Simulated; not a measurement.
# Fe2Rb2S4, r2SCAN +U: a self-consistent calculation at fixed positions

Program: an electronic-structure code (development build), plane waves with its own PAW datasets. The cell matches entry 1008342 of the Crystallography Open Database, at 1.039 times its volume per atom.

## Input

Lengths are in Å, energies in eV and positions fractional. Keys for the starting density, mixing and convergence are left out.

```yaml
crystal:
  lattice:
    - [3.64072338, 5.88420711, 0.0]
    - [3.64072338, -5.88420711, 0.0]
    - [2.0799677, 0.0, -5.09682029]
  atoms:
    - { symbol: Fe, position: [0.0, 0.0, 0.75] }
    - { symbol: Fe, position: [0.0, 0.0, 0.25] }
    - { symbol: Rb, position: [0.354, 0.646, 0.75] }
    - { symbol: Rb, position: [0.646, 0.354, 0.25] }
    - { symbol: S, position: [0.299, 0.079, 0.93] }
    - { symbol: S, position: [0.921, 0.701, 0.57] }
    - { symbol: S, position: [0.701, 0.921, 0.07] }
    - { symbol: S, position: [0.079, 0.299, 0.43] }
kpoints:
  mp_grid: { grid: [3, 3, 4], shift: [0.5, 0.5, 0.5] }
magnetization:
  spin_polarized: true
scf:
  occupations: { method: fermi_dirac }
hamiltonian:
  pseudopotentials: { kind: paw }
  xc: r2scan
  hubbard:
    projectors: all-electron-ortho-atomic
    sites: [{ species: Fe, l: d, u_eff: 2.56 }]
basis:
  ecutwfc: 500
```

## Result

- Free energy: -19156.5364 eV per cell, -2394.5671 eV per atom (its zero depends on the PAW datasets)
- Energy extrapolated to zero smearing: -19156.5364 eV per cell
- Valence electrons: 74
- k-points at the start of the run: 18 (the crystal's symmetry wasn't imposed)
- Spin: collinear
- Total spin moment of the cell: about 0.0 μB

Electrons near each atom are the smooth valence density's integral over a sphere (radii in Å: Fe 1.40, Rb 1.40, S 1.32). The spheres may overlap, only waves up to 11 Å⁻¹ are summed, and the values aren't ionic charges. The spin moments are the program's own, from other spheres that don't overlap.

| Atom | Electrons | Spin moment, μB |
|---|---|---|
| Fe 1 | 15.62 | 3.54 |
| Fe 2 | 15.62 | -3.54 |
| Rb 3 | 7.45 | 0.00 |
| Rb 4 | 7.45 | 0.00 |
| S 5 | 5.40 | -0.03 |
| S 6 | 5.40 | -0.03 |
| S 7 | 5.40 | 0.03 |
| S 8 | 5.40 | 0.03 |

Long-wave Fourier components of the smooth valence density, as its integral over the cell times exp(-iG·r), in electrons:

| h k l | d, Å | Re | Im |
|---|---|---|---|
| 1 -1 0 | 5.884 | 28.7 | 0.00 |
| 0 1 0 | 5.850 | 25.7 | 0.00 |
| 1 0 0 | 5.850 | 25.7 | 0.00 |
| 1 0 1 | 4.676 | 2.18 | 0.00 |
| 0 1 1 | 4.676 | -2.18 | 0.00 |
| 1 -1 -1 | 3.853 | 4.20 | 0.00 |
| 1 -1 1 | 3.853 | -4.20 | 0.00 |
| 2 -1 0 | 3.391 | 30.4 | 0.00 |
| 1 -2 0 | 3.391 | 30.4 | 0.00 |
| 1 1 0 | 3.371 | 24.4 | 0.00 |
| 0 1 -1 | 3.339 | 15.5 | 0.00 |
| 1 0 -1 | 3.339 | -15.5 | 0.00 |
| 2 -1 1 | 3.108 | -3.45 | 0.00 |
| 1 -2 -1 | 3.108 | 3.45 | 0.00 |

This state isn't known to be the ground state.
